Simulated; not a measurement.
# Nb8Sn2C6, PBE: a self-consistent calculation at fixed positions

Program: an electronic-structure code (development build), plane waves with its own PAW datasets. The cell is a known structure type with other elements put in, at an estimated volume. It was generated, and needn't be a real material.

## Input

Lengths are in Å, energies in eV and positions fractional. Keys for the starting density, mixing and convergence are left out.

```yaml
crystal:
  lattice:
    - [1.586801, 2.748418, 0.0]
    - [-1.586801, 2.748418, 0.0]
    - [0.0, 0.0, 24.585902]
  atoms:
    - { symbol: Nb, position: [0.3333, 0.3334, 0.0548] }
    - { symbol: Nb, position: [0.6666, 0.6667, 0.5548] }
    - { symbol: Nb, position: [0.3333, 0.3334, 0.4452] }
    - { symbol: Nb, position: [0.6667, 0.6667, 0.9452] }
    - { symbol: Nb, position: [0.0, 0.0, 0.15801] }
    - { symbol: Nb, position: [0.0, 0.0, 0.65801] }
    - { symbol: Nb, position: [0.0, 0.0, 0.34199] }
    - { symbol: Nb, position: [0.0, 0.0, 0.84199] }
    - { symbol: Sn, position: [0.3333, 0.3334, 0.25] }
    - { symbol: Sn, position: [0.6666, 0.6667, 0.75] }
    - { symbol: C, position: [0.6667, 0.6666, 0.1079] }
    - { symbol: C, position: [0.3334, 0.3333, 0.6079] }
    - { symbol: C, position: [0.6667, 0.6666, 0.3921] }
    - { symbol: C, position: [0.3333, 0.3333, 0.8921] }
    - { symbol: C, position: [0.0, 0.0, 0.0] }
    - { symbol: C, position: [0.0, 0.0, 0.5] }
kpoints:
  mp_grid: { grid: [7, 7, 1], shift: [0.0, 0.0, 0.5] }
magnetization:
  spin_polarized: false
scf:
  occupations: { method: fermi_dirac }
  lower_state_search: "off"
hamiltonian:
  pseudopotentials: { kind: paw }
  xc: pbe
basis:
  ecutwfc: 420
```

## Result

- Free energy: -49980.1343 eV per cell, -3123.7584 eV per atom (its zero depends on the PAW datasets)
- Energy extrapolated to zero smearing: -49979.9710 eV per cell
- Valence electrons: 156
- k-points at the start of the run: 25
- Spin: not polarised

Electrons near each atom are the smooth valence density's integral over a sphere (radii in Å: Nb 1.40, Sn 1.40, C 1.06). The spheres may overlap, only waves up to 11 Å⁻¹ are summed, and the values aren't ionic charges.

| Atom | Electrons |
|---|---|
| Nb 1 | 11.60 |
| Nb 2 | 11.60 |
| Nb 3 | 11.60 |
| Nb 4 | 11.60 |
| Nb 5 | 11.59 |
| Nb 6 | 11.59 |
| Nb 7 | 11.59 |
| Nb 8 | 11.59 |
| Sn 9 | 12.52 |
| Sn 10 | 12.52 |
| C 11 | 3.98 |
| C 12 | 3.98 |
| C 13 | 3.98 |
| C 14 | 3.98 |
| C 15 | 3.91 |
| C 16 | 3.91 |

Long-wave Fourier components of the smooth valence density, as its integral over the cell times exp(-iG·r), in electrons:

| h k l | d, Å | Re | Im |
|---|---|---|---|
| 0 0 2 | 12.293 | 2.49 | 0.00 |
| 0 0 4 | 6.146 | -2.94 | 0.00 |
| 0 0 6 | 4.098 | -4.54 | 0.00 |
| 0 0 8 | 3.073 | -0.19 | 0.00 |
| 0 1 0 | 2.748 | 4.74 | 0.00 |
| 1 0 0 | 2.748 | 4.75 | 0.00 |
| 1 1 0 | 2.748 | 4.75 | 0.00 |
| 0 1 1 | 2.731 | -15.4 | 0.01 |
| 0 1 -1 | 2.731 | 15.4 | -0.01 |
| 1 0 1 | 2.731 | -15.4 | 0.00 |
| 1 0 -1 | 2.731 | 15.4 | 0.01 |
| 1 1 1 | 2.731 | 15.4 | 0.00 |
| 1 1 -1 | 2.731 | -15.4 | 0.00 |
| 0 1 2 | 2.682 | -7.94 | 0.00 |

This state isn't known to be the ground state.
